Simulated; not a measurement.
# TeK2Cl6Br, r2SCAN: a self-consistent calculation at fixed positions

Program: an electronic-structure code (development build), plane waves with its own PAW datasets. The cell is a crystal's, with a point defect. It was generated, and needn't be a real material.

## Input

Lengths are in Å, energies in eV and positions fractional. Keys for the starting density, mixing and convergence are left out.

```yaml
crystal:
  lattice:
    - [0.00367, 7.623326, -0.032956]
    - [7.642857, 0.00367, 0.030945]
    - [3.801382, 3.836802, -5.363601]
  atoms:
    - { symbol: Te, position: [0.98789, 0.99373, 0.014929] }
    - { symbol: K, position: [0.194104, 0.720274, 0.543089] }
    - { symbol: K, position: [0.734874, 0.224211, 0.543179] }
    - { symbol: Cl, position: [0.344321, 0.310073, 0.452501] }
    - { symbol: Cl, position: [0.767903, 0.76681, 0.50707] }
    - { symbol: Cl, position: [0.265169, 0.227331, 0.006608] }
    - { symbol: Cl, position: [0.266971, 0.78429, 0.969636] }
    - { symbol: Cl, position: [0.767598, 0.730898, 0.020131] }
    - { symbol: Cl, position: [0.753316, 0.281538, 0.967514] }
    - { symbol: Br, position: [0.437074, 0.332671, 0.130243] }
kpoints:
  mp_grid: { grid: [3, 3, 4], shift: [0.5, 0.0, 0.0] }
magnetization:
  spin_polarized: false
scf:
  occupations: { method: fermi_dirac }
  lower_state_search: "off"
hamiltonian:
  pseudopotentials: { kind: paw }
  xc: r2scan
total_charge: 1
basis:
  ecutwfc: 500
```

## Result

- Free energy: -19383.9883 eV per cell, -1938.3988 eV per atom (its zero depends on the PAW datasets)
- Energy extrapolated to zero smearing: -19383.9329 eV per cell
- Valence electrons: 82
- k-points at the start of the run: 19
- Spin: not polarised

Electrons near each atom are the smooth valence density's integral over a sphere (radii in Å: Te 1.40, K 1.40, Cl 1.28, Br 1.40). The spheres may overlap, only waves up to 11 Å⁻¹ are summed, and the values aren't ionic charges.

| Atom | Electrons |
|---|---|
| Te 1 | 13.66 |
| K 2 | 7.76 |
| K 3 | 7.76 |
| Cl 4 | 6.29 |
| Cl 5 | 6.10 |
| Cl 6 | 6.24 |
| Cl 7 | 6.12 |
| Cl 8 | 6.12 |
| Cl 9 | 6.25 |
| Br 10 | 6.42 |

Long-wave Fourier components of the smooth valence density, as its integral over the cell times exp(-iG·r), in electrons:

| h k l | d, Å | Re | Im |
|---|---|---|---|
| 0 1 0 | 6.248 | 9.32 | -3.64 |
| 1 0 1 | 6.239 | 7.41 | 1.57 |
| 0 1 1 | 6.200 | 8.74 | -1.92 |
| 1 0 0 | 6.188 | 7.20 | 0.34 |
| 1 1 1 | 5.400 | 13.0 | -3.72 |
| 1 -1 0 | 5.394 | 13.8 | -8.82 |
| 0 0 1 | 5.362 | 14.1 | -1.22 |
| 1 -1 1 | 3.826 | 13.8 | -13.1 |
| 0 2 1 | 3.821 | 14.5 | 1.62 |
| 2 0 1 | 3.812 | 15.5 | -0.09 |
| 1 1 2 | 3.806 | 17.9 | 2.24 |
| 1 1 0 | 3.804 | 14.8 | 11.7 |
| 1 -1 -1 | 3.781 | 17.2 | 7.08 |
| 1 -2 0 | 3.264 | 9.17 | 3.08 |

This state isn't known to be the ground state.
